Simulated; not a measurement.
# Nd2O2, PBE +U: a self-consistent calculation at fixed positions

Program: an electronic-structure code (development build), plane waves with its own PAW datasets. The cell is a known structure type with other elements put in, at an estimated volume. It was generated, and needn't be a real material.

## Input

Lengths are in Å, energies in eV and positions fractional. Keys for the starting density, mixing and convergence are left out.

```yaml
crystal:
  lattice:
    - [2.56093702, 2.56093702, 0.0]
    - [-2.56093702, 2.56093702, 0.0]
    - [0.0, 0.0, 5.12187403]
  atoms:
    - { symbol: Nd, position: [0.0, 0.0, 0.0], spin: 4.0 }
    - { symbol: Nd, position: [0.5, 0.5, 0.5], spin: 4.0 }
    - { symbol: O, position: [0.0, 0.0, 0.5] }
    - { symbol: O, position: [0.5, 0.5, 0.0] }
kpoints:
  mp_grid: { grid: [5, 5, 4], shift: [0.0, 0.0, 0.0] }
magnetization:
  spin_polarized: true
scf:
  occupations: { method: fermi_dirac, width: 0.05 }
hamiltonian:
  pseudopotentials: { kind: paw }
  xc: pbe
  hubbard:
    projectors: all-electron-ortho-atomic
    sites: [{ species: Nd, l: f, u_eff: 6.0 }]
basis:
  ecutwfc: 420
```

## Result

- Free energy: -15801.3150 eV per cell, -3950.3288 eV per atom (its zero depends on the PAW datasets)
- Energy extrapolated to zero smearing: -15801.3051 eV per cell
- Valence electrons: 40
- k-points at the start of the run: 51 (the crystal's symmetry wasn't imposed)
- Spin: collinear
- Total spin moment of the cell: about 6.5 μB

Electrons near each atom are the smooth valence density's integral over a sphere (radii in Å: Nd 1.40, O 0.95). The spheres may overlap, only waves up to 11 Å⁻¹ are summed, and the values aren't ionic charges. The spin moments are the program's own, from other spheres that don't overlap.

| Atom | Electrons | Spin moment, μB |
|---|---|---|
| Nd 1 | 11.56 | 3.01 |
| Nd 2 | 11.56 | 3.01 |
| O 3 | 5.62 | -0.02 |
| O 4 | 5.62 | -0.02 |

Long-wave Fourier components of the smooth valence density, as its integral over the cell times exp(-iG·r), in electrons:

| h k l | d, Å | Re | Im |
|---|---|---|---|
| 0 1 1 | 2.957 | 3.93 | 0.00 |
| 0 1 -1 | 2.957 | 3.93 | 0.00 |
| 1 0 1 | 2.957 | 3.93 | 0.00 |
| 1 0 -1 | 2.957 | 3.93 | 0.00 |
| 1 1 0 | 2.561 | 18.4 | 0.00 |
| 1 -1 0 | 2.561 | 18.4 | 0.00 |
| 0 0 2 | 2.561 | 18.4 | 0.00 |
| 0 2 0 | 1.811 | 9.78 | 0.00 |
| 2 0 0 | 1.811 | 9.78 | 0.00 |
| 1 1 2 | 1.811 | 9.77 | 0.00 |
| 1 1 -2 | 1.811 | 9.77 | 0.00 |
| 1 -1 2 | 1.811 | 9.77 | 0.00 |
| 1 -1 -2 | 1.811 | 9.77 | 0.00 |
| 1 2 1 | 1.544 | -1.35 | 0.00 |

This state isn't known to be the ground state. An open f shell has many self-consistent states, and a run often ends in a higher one.
